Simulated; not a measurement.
# Cu4P4Ho8, PBE: a self-consistent calculation at fixed positions

Program: an electronic-structure code (development build), plane waves with its own PAW datasets. The cell is disordered. It was generated, and needn't be a real material.

## Input

Lengths are in Å, energies in eV and positions fractional. Keys for the starting density, mixing and convergence are left out.

```yaml
crystal:
  lattice:
    - [8.258475, -0.198448, 0.610965]
    - [-0.970957, 6.571555, 0.185342]
    - [-0.965997, -0.447149, 7.322096]
  atoms:
    - { symbol: Cu, position: [0.372096, 0.219751, 0.77239] }
    - { symbol: Cu, position: [0.207563, 0.49067, 0.89659] }
    - { symbol: Cu, position: [0.249151, 0.702548, 0.603852] }
    - { symbol: Cu, position: [0.191558, 0.912861, 0.903433] }
    - { symbol: P, position: [0.730232, 0.831852, 0.153889] }
    - { symbol: P, position: [0.213312, 0.204111, 0.117609] }
    - { symbol: P, position: [0.251592, 0.371496, 0.397492] }
    - { symbol: P, position: [0.676147, 0.259339, 0.840378] }
    - { symbol: Ho, position: [0.367474, 0.870117, 0.256372] }
    - { symbol: Ho, position: [0.58915, 0.480629, 0.541041] }
    - { symbol: Ho, position: [0.520588, 0.454504, 0.100157] }
    - { symbol: Ho, position: [0.544864, 0.850899, 0.829781] }
    - { symbol: Ho, position: [0.883267, 0.242479, 0.153748] }
    - { symbol: Ho, position: [0.933686, 0.783761, 0.456222] }
    - { symbol: Ho, position: [0.93032, 0.257318, 0.603788] }
    - { symbol: Ho, position: [0.878289, 0.636873, 0.881939] }
kpoints:
  mp_grid: { grid: [3, 3, 3], shift: [0.5, 0.0, 0.5] }
magnetization:
  spin_polarized: false
scf:
  occupations: { method: fermi_dirac }
  lower_state_search: "off"
hamiltonian:
  pseudopotentials: { kind: paw }
  xc: pbe
basis:
  ecutwfc: 420
```

## Result

- Free energy: -120064.7132 eV per cell, -7504.0446 eV per atom (its zero depends on the PAW datasets)
- Energy extrapolated to zero smearing: -120062.0131 eV per cell
- Valence electrons: 264
- k-points at the start of the run: 14
- Spin: not polarised

Electrons near each atom are the smooth valence density's integral over a sphere (radii in Å: Cu 1.40, P 1.39, Ho 1.40). The spheres may overlap, only waves up to 11 Å⁻¹ are summed, and the values aren't ionic charges.

| Atom | Electrons |
|---|---|
| Cu 1 | 18.37 |
| Cu 2 | 18.37 |
| Cu 3 | 18.36 |
| Cu 4 | 18.38 |
| P 5 | 4.56 |
| P 6 | 4.60 |
| P 7 | 4.37 |
| P 8 | 4.69 |
| Ho 9 | 18.87 |
| Ho 10 | 19.00 |
| Ho 11 | 19.05 |
| Ho 12 | 19.02 |
| Ho 13 | 18.98 |
| Ho 14 | 18.96 |
| Ho 15 | 18.96 |
| Ho 16 | 19.03 |

Long-wave Fourier components of the smooth valence density, as its integral over the cell times exp(-iG·r), in electrons:

| h k l | d, Å | Re | Im |
|---|---|---|---|
| 1 0 0 | 8.153 | -6.46 | -19.7 |
| 0 0 1 | 7.386 | 18.7 | 39.8 |
| 0 1 0 | 6.550 | -25.3 | 16.7 |
| 1 0 -1 | 5.641 | -30.8 | -11.4 |
| 1 -1 0 | 5.586 | -9.05 | -11.3 |
| 1 0 1 | 5.320 | 5.73 | -12.3 |
| 0 1 -1 | 4.957 | 9.43 | 2.15 |
| 0 1 1 | 4.846 | -2.76 | -17.7 |
| 1 1 0 | 4.732 | 22.8 | -18.4 |
| 1 -1 -1 | 4.500 | -9.93 | 5.13 |
| 1 -1 1 | 4.411 | 6.71 | -3.51 |
| 1 1 -1 | 4.079 | -5.99 | 21.9 |
| 2 0 0 | 4.076 | 4.53 | 37.8 |
| 1 1 1 | 3.896 | -38.5 | -29.6 |

This state isn't known to be the ground state.
